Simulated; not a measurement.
# Rb3Cl6Ca, PBE: a self-consistent calculation at fixed positions

Program: an electronic-structure code (development build), plane waves with its own PAW datasets. The cell is a known structure type with other elements put in, then strained and with its atoms displaced. It was generated, and needn't be a real material.

## Input

Lengths are in Å, energies in eV and positions fractional. Keys for the starting density, mixing and convergence are left out.

```yaml
crystal:
  lattice:
    - [-0.001419, 5.175748, 5.320006]
    - [5.174235, 0.049064, 5.269523]
    - [5.261999, 5.213029, -0.0387]
  atoms:
    - { symbol: Rb, position: [0.249396, 0.282493, 0.231023] }
    - { symbol: Rb, position: [0.741921, 0.765956, 0.726184] }
    - { symbol: Rb, position: [0.501972, 0.504761, 0.483992] }
    - { symbol: Cl, position: [0.237858, 0.775146, 0.758128] }
    - { symbol: Cl, position: [0.766886, 0.24843, 0.767028] }
    - { symbol: Cl, position: [0.780265, 0.226398, 0.216343] }
    - { symbol: Cl, position: [0.262538, 0.749775, 0.219932] }
    - { symbol: Cl, position: [0.771051, 0.773736, 0.227225] }
    - { symbol: Cl, position: [0.230642, 0.219831, 0.773288] }
    - { symbol: Ca, position: [0.000107, 0.014545, 0.989512] }
kpoints:
  mp_grid: { grid: [3, 3, 3], shift: [0.5, 0.5, 0.0] }
magnetization:
  spin_polarized: false
scf:
  occupations: { method: fermi_dirac }
  lower_state_search: "off"
hamiltonian:
  pseudopotentials: { kind: paw }
  xc: pbe
basis:
  ecutwfc: 420
```

## Result

- Free energy: -18110.8884 eV per cell, -1811.0888 eV per atom (its zero depends on the PAW datasets)
- Energy extrapolated to zero smearing: -18110.7508 eV per cell
- Valence electrons: 79
- k-points at the start of the run: 14
- Spin: not polarised

Electrons near each atom are the smooth valence density's integral over a sphere (radii in Å: Rb 1.40, Cl 1.28, Ca 1.40). The spheres may overlap, only waves up to 11 Å⁻¹ are summed, and the values aren't ionic charges.

| Atom | Electrons |
|---|---|
| Rb 1 | 7.43 |
| Rb 2 | 7.43 |
| Rb 3 | 7.63 |
| Cl 4 | 6.24 |
| Cl 5 | 6.26 |
| Cl 6 | 6.29 |
| Cl 7 | 6.25 |
| Cl 8 | 6.24 |
| Cl 9 | 6.28 |
| Ca 10 | 9.18 |

Long-wave Fourier components of the smooth valence density, as its integral over the cell times exp(-iG·r), in electrons:

| h k l | d, Å | Re | Im |
|---|---|---|---|
| 0 0 1 | 6.106 | 6.06 | -0.01 |
| 1 1 1 | 6.047 | 7.97 | -0.64 |
| 1 0 0 | 6.047 | 4.09 | -0.04 |
| 0 1 0 | 5.971 | 4.29 | -0.39 |
| 1 1 0 | 5.314 | 13.4 | -1.23 |
| 0 1 1 | 5.218 | 13.2 | 0.42 |
| 1 0 1 | 5.169 | 13.0 | -0.27 |
| 1 0 -1 | 3.755 | 13.8 | -2.14 |
| 2 1 1 | 3.710 | 13.8 | 1.27 |
| 1 1 2 | 3.703 | 13.8 | 1.87 |
| 0 1 -1 | 3.701 | 13.2 | -5.32 |
| 1 2 1 | 3.692 | 13.7 | -2.86 |
| 1 -1 0 | 3.642 | 13.3 | 3.63 |
| 1 1 -1 | 3.208 | -0.54 | -0.47 |

This state isn't known to be the ground state.
